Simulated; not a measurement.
# Te4Cd4, a composed functional: a self-consistent calculation at fixed positions

Program: an electronic-structure code (development build), plane waves with its own PAW datasets. The cell is a known structure type with other elements put in, at an estimated volume, with no exact symmetry. It was generated, and needn't be a real material.

## Input

Lengths are in Å, energies in eV and positions fractional. Keys for the starting density, mixing and convergence are left out.

```yaml
crystal:
  lattice:
    - [-3.15623431, 3.27262045, 6.49807963]
    - [2.91253084, -3.3137459, 6.39679011]
    - [3.07724396, 3.33604406, -0.07120749]
  atoms:
    - { symbol: Te, position: [0.165346, 0.107475, 0.542431] }
    - { symbol: Te, position: [0.139347, 0.602844, 0.968949] }
    - { symbol: Te, position: [0.627087, 0.080405, 0.991766] }
    - { symbol: Te, position: [0.655454, 0.582096, 0.49773] }
    - { symbol: Cd, position: [0.030972, 0.988763, 0.976417] }
    - { symbol: Cd, position: [0.995743, 0.500942, 0.472448] }
    - { symbol: Cd, position: [0.515177, 0.004932, 0.451416] }
    - { symbol: Cd, position: [0.516578, 0.493839, 0.088828] }
kpoints:
  mp_grid: { grid: [3, 3, 4], shift: [0.0, 0.5, 0.0] }
magnetization:
  spin_polarized: false
scf:
  occupations: { method: cold, width: 0.2583 }
  lower_state_search: "off"
hamiltonian:
  pseudopotentials: { kind: paw }
  xc: { exchange: r2scan, correlation: pbesol }
basis:
  ecutwfc: 500
```

## Result

- Free energy: -61127.7087 eV per cell, -7640.9636 eV per atom (its zero depends on the PAW datasets)
- Energy extrapolated to zero smearing: -61127.7087 eV per cell
- Valence electrons: 144
- k-points at the start of the run: 19
- Spin: not polarised

Electrons near each atom are the smooth valence density's integral over a sphere (radii in Å: Te 1.40, Cd 1.40). The spheres may overlap, only waves up to 11 Å⁻¹ are summed, and the values aren't ionic charges.

| Atom | Electrons |
|---|---|
| Te 1 | 14.28 |
| Te 2 | 14.22 |
| Te 3 | 14.31 |
| Te 4 | 14.40 |
| Cd 5 | 18.70 |
| Cd 6 | 18.81 |
| Cd 7 | 18.93 |
| Cd 8 | 18.83 |

Long-wave Fourier components of the smooth valence density, as its integral over the cell times exp(-iG·r), in electrons:

| h k l | d, Å | Re | Im |
|---|---|---|---|
| 1 0 0 | 7.422 | -1.75 | -0.62 |
| 0 1 0 | 7.255 | -0.20 | -0.07 |
| 1 1 0 | 6.444 | -5.34 | -1.84 |
| 0 0 1 | 4.522 | -1.48 | -7.92 |
| 1 -1 0 | 4.462 | -1.94 | -9.61 |
| 0 1 -1 | 3.992 | 4.78 | -6.37 |
| 1 0 1 | 3.949 | 7.35 | 11.2 |
| 2 1 0 | 3.908 | 0.08 | -5.70 |
| 1 2 0 | 3.834 | -6.97 | 6.40 |
| 1 0 -1 | 3.780 | -4.35 | -18.5 |
| 1 1 -1 | 3.760 | 54.1 | 38.8 |
| 2 0 0 | 3.711 | 47.0 | -53.0 |
| 0 1 1 | 3.699 | 5.24 | 12.8 |
| 1 1 1 | 3.646 | 54.0 | 39.2 |

This state isn't known to be the ground state.
